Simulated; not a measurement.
# Zr2In2Au3, a composed functional: a self-consistent calculation at fixed positions

Program: an electronic-structure code (development build), plane waves with its own PAW datasets. The cell is a crystal's, with a point defect. It was generated, and needn't be a real material.

## Input

Lengths are in Å, energies in eV and positions fractional. Keys for the starting density, mixing and convergence are left out.

```yaml
crystal:
  lattice:
    - [-3.139351, -0.063566, 3.304214]
    - [3.242386, -0.026643, 3.407248]
    - [0.036922, 6.662011, -0.090209]
  atoms:
    - { symbol: Zr, position: [0.011382, 0.998912, 0.493904] }
    - { symbol: Zr, position: [0.467813, 0.527942, 0.995953] }
    - { symbol: In, position: [0.017656, 0.995628, 0.003518] }
    - { symbol: In, position: [0.494947, 0.462757, 0.482663] }
    - { symbol: Au, position: [0.017217, 0.492728, 0.253184] }
    - { symbol: Au, position: [0.496384, 0.01484, 0.747656] }
    - { symbol: Au, position: [0.987107, 0.488405, 0.722561] }
kpoints:
  mp_grid: { grid: [4, 4, 3], shift: [0.0, 0.5, 0.0] }
magnetization:
  spin_polarized: false
scf:
  occupations: { method: methfessel_paxton, width: 0.0896 }
  lower_state_search: "off"
hamiltonian:
  pseudopotentials: { kind: paw }
  xc: { exchange: rpbe, correlation: none }
basis:
  ecutwfc: 420
```

## Result

- Free energy: -58432.6737 eV per cell, -8347.5248 eV per atom (its zero depends on the PAW datasets)
- Energy extrapolated to zero smearing: -58432.6731 eV per cell
- Valence electrons: 107
- k-points at the start of the run: 24
- Spin: not polarised

Electrons near each atom are the smooth valence density's integral over a sphere (radii in Å: Zr 1.40, In 1.40, Au 1.40). The spheres may overlap, only waves up to 11 Å⁻¹ are summed, and the values aren't ionic charges.

| Atom | Electrons |
|---|---|
| Zr 1 | 10.04 |
| Zr 2 | 10.00 |
| In 3 | 11.60 |
| In 4 | 11.70 |
| Au 5 | 18.12 |
| Au 6 | 18.07 |
| Au 7 | 18.10 |

Long-wave Fourier components of the smooth valence density, as its integral over the cell times exp(-iG·r), in electrons:

| h k l | d, Å | Re | Im |
|---|---|---|---|
| 0 0 1 | 6.660 | -3.45 | 15.2 |
| 0 1 0 | 4.697 | -15.0 | -3.75 |
| 1 0 0 | 4.551 | 15.2 | -4.52 |
| 0 1 -1 | 3.857 | 4.09 | -10.6 |
| 0 1 1 | 3.820 | 6.86 | 18.2 |
| 1 0 -1 | 3.806 | 3.16 | 11.9 |
| 1 0 1 | 3.711 | -1.41 | -15.4 |
| 1 1 0 | 3.353 | -8.75 | 0.96 |
| 0 0 2 | 3.330 | -8.07 | -1.96 |
| 1 -1 0 | 3.189 | -9.09 | -0.49 |
| 1 1 -1 | 3.029 | 0.82 | 10.8 |
| 1 1 1 | 2.963 | 4.51 | -14.0 |
| 1 -1 -1 | 2.890 | -0.84 | 15.2 |
| 1 -1 1 | 2.863 | 4.88 | -9.21 |

This state isn't known to be the ground state.
